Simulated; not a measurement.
# SnMn3N, r2SCAN: a self-consistent calculation at fixed positions

Program: an electronic-structure code (development build), plane waves with its own PAW datasets. The cell is disordered. It was generated, and needn't be a real material.

## Input

Lengths are in Å, energies in eV and positions fractional. Keys for the starting density, mixing and convergence are left out.

```yaml
crystal:
  lattice:
    - [3.594191, 0.401568, 0.344538]
    - [0.302614, 4.854476, -0.024526]
    - [-0.37217, 0.184666, 3.960697]
  atoms:
    - { symbol: Sn, position: [0.906652, 0.865475, 0.994992] }
    - { symbol: Mn, position: [0.942321, 0.415149, 0.342413] }
    - { symbol: Mn, position: [0.470542, 0.516542, 0.815613] }
    - { symbol: Mn, position: [0.517311, 0.059704, 0.49141] }
    - { symbol: "N", position: [0.311546, 0.133857, 0.99013] }
kpoints:
  mp_grid: { grid: [5, 4, 5], shift: [0.5, 0.0, 0.5] }
magnetization:
  spin_polarized: false
scf:
  occupations: { method: fermi_dirac }
  lower_state_search: "off"
hamiltonian:
  pseudopotentials: { kind: paw }
  xc: r2scan
basis:
  ecutwfc: 500
```

## Result

- Free energy: -18128.9018 eV per cell, -3625.7804 eV per atom (its zero depends on the PAW datasets)
- Energy extrapolated to zero smearing: -18128.7657 eV per cell
- Valence electrons: 64
- k-points at the start of the run: 51
- Spin: not polarised

Electrons near each atom are the smooth valence density's integral over a sphere (radii in Å: Sn 1.40, Mn 1.40, N 1.02). The spheres may overlap, only waves up to 11 Å⁻¹ are summed, and the values aren't ionic charges.

| Atom | Electrons |
|---|---|
| Sn 1 | 12.67 |
| Mn 2 | 14.48 |
| Mn 3 | 14.56 |
| Mn 4 | 14.77 |
| N 5 | 4.84 |

Long-wave Fourier components of the smooth valence density, as its integral over the cell times exp(-iG·r), in electrons:

| h k l | d, Å | Re | Im |
|---|---|---|---|
| 0 1 0 | 4.789 | -1.78 | -4.82 |
| 0 0 1 | 3.980 | 0.10 | 0.89 |
| 1 0 0 | 3.579 | -5.60 | 4.97 |
| 1 1 0 | 3.136 | -7.56 | 4.78 |
| 0 1 1 | 3.115 | -7.01 | 8.82 |
| 0 1 -1 | 3.010 | 4.35 | 13.0 |
| 1 0 1 | 2.663 | 10.4 | -17.9 |
| 1 0 -1 | 2.660 | 1.22 | 13.0 |
| 1 -1 0 | 2.657 | -1.10 | -2.76 |
| 1 1 1 | 2.492 | 6.53 | 19.1 |
| 1 1 -1 | 2.436 | 19.2 | -7.59 |
| 0 2 0 | 2.394 | 18.2 | 3.65 |
| 1 -1 -1 | 2.229 | 23.4 | -16.2 |
| 1 -1 1 | 2.191 | 21.2 | 13.2 |

This state isn't known to be the ground state.
